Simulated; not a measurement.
# PtCoF6, PBE: a self-consistent calculation at fixed positions

Program: an electronic-structure code (development build), plane waves with its own PAW datasets. The cell is strained, with displaced atoms. It was generated, and needn't be a real material.

## Input

Lengths are in Å, energies in eV and positions fractional. Keys for the starting density, mixing and convergence are left out.

```yaml
crystal:
  lattice:
    - [4.775456, 0.026999, 0.063387]
    - [-2.364346, 4.348959, 0.030876]
    - [0.042771, -2.841785, 4.506511]
  atoms:
    - { symbol: Pt, position: [0.021879, 0.009345, 0.998062] }
    - { symbol: Co, position: [0.49422, 0.97424, 0.496757] }
    - { symbol: F, position: [0.251472, 0.871098, 0.739733] }
    - { symbol: F, position: [0.850942, 0.088156, 0.725034] }
    - { symbol: F, position: [0.648031, 0.496193, 0.730408] }
    - { symbol: F, position: [0.764355, 0.131497, 0.229085] }
    - { symbol: F, position: [0.138217, 0.853915, 0.229836] }
    - { symbol: F, position: [0.351343, 0.485017, 0.23362] }
kpoints:
  mp_grid: { grid: [5, 5, 4], shift: [0.5, 0.0, 0.0] }
magnetization:
  spin_polarized: false
scf:
  occupations: { method: gaussian, width: 0.016 }
  lower_state_search: "off"
hamiltonian:
  pseudopotentials: { kind: paw }
  xc: pbe
basis:
  ecutwfc: 420
```

## Result

- Free energy: -22492.5148 eV per cell, -2811.5643 eV per atom (its zero depends on the PAW datasets)
- Energy extrapolated to zero smearing: -22492.5142 eV per cell
- Valence electrons: 77
- k-points at the start of the run: 51
- Spin: not polarised

Electrons near each atom are the smooth valence density's integral over a sphere (radii in Å: Pt 1.40, Co 1.39, F 0.96). The spheres may overlap, only waves up to 11 Å⁻¹ are summed, and the values aren't ionic charges.

| Atom | Electrons |
|---|---|
| Pt 1 | 18.09 |
| Co 2 | 17.58 |
| F 3 | 6.86 |
| F 4 | 6.78 |
| F 5 | 6.70 |
| F 6 | 6.79 |
| F 7 | 6.75 |
| F 8 | 6.82 |

Long-wave Fourier components of the smooth valence density, as the integral over the cell of the density times exp(-iG·r), in electrons:

| h k l | d, Å | Re | Im |
|---|---|---|---|
| 0 0 1 | 4.546 | -0.49 | -0.10 |
| 0 1 -1 | 4.120 | 0.62 | -4.21 |
| 1 0 0 | 4.062 | -0.25 | -2.04 |
| 1 -1 0 | 3.977 | -2.60 | 0.74 |
| 0 1 0 | 3.723 | 30.6 | 2.29 |
| 1 -1 1 | 3.571 | 30.8 | -1.15 |
| 1 0 -1 | 3.523 | 32.0 | -1.86 |
| 1 0 1 | 2.697 | 15.3 | -2.41 |
| 0 1 -2 | 2.649 | 17.4 | 1.02 |
| 1 -1 -1 | 2.628 | 15.3 | -3.00 |
| 1 1 -1 | 2.495 | 7.13 | 1.66 |
| 1 -2 1 | 2.472 | 5.28 | -1.81 |
| 2 -1 0 | 2.387 | 6.89 | -1.39 |
| 0 1 1 | 2.343 | -3.40 | -1.02 |

This state isn't known to be the ground state. Spin polarisation was switched off, and a magnetic state may lie much lower.
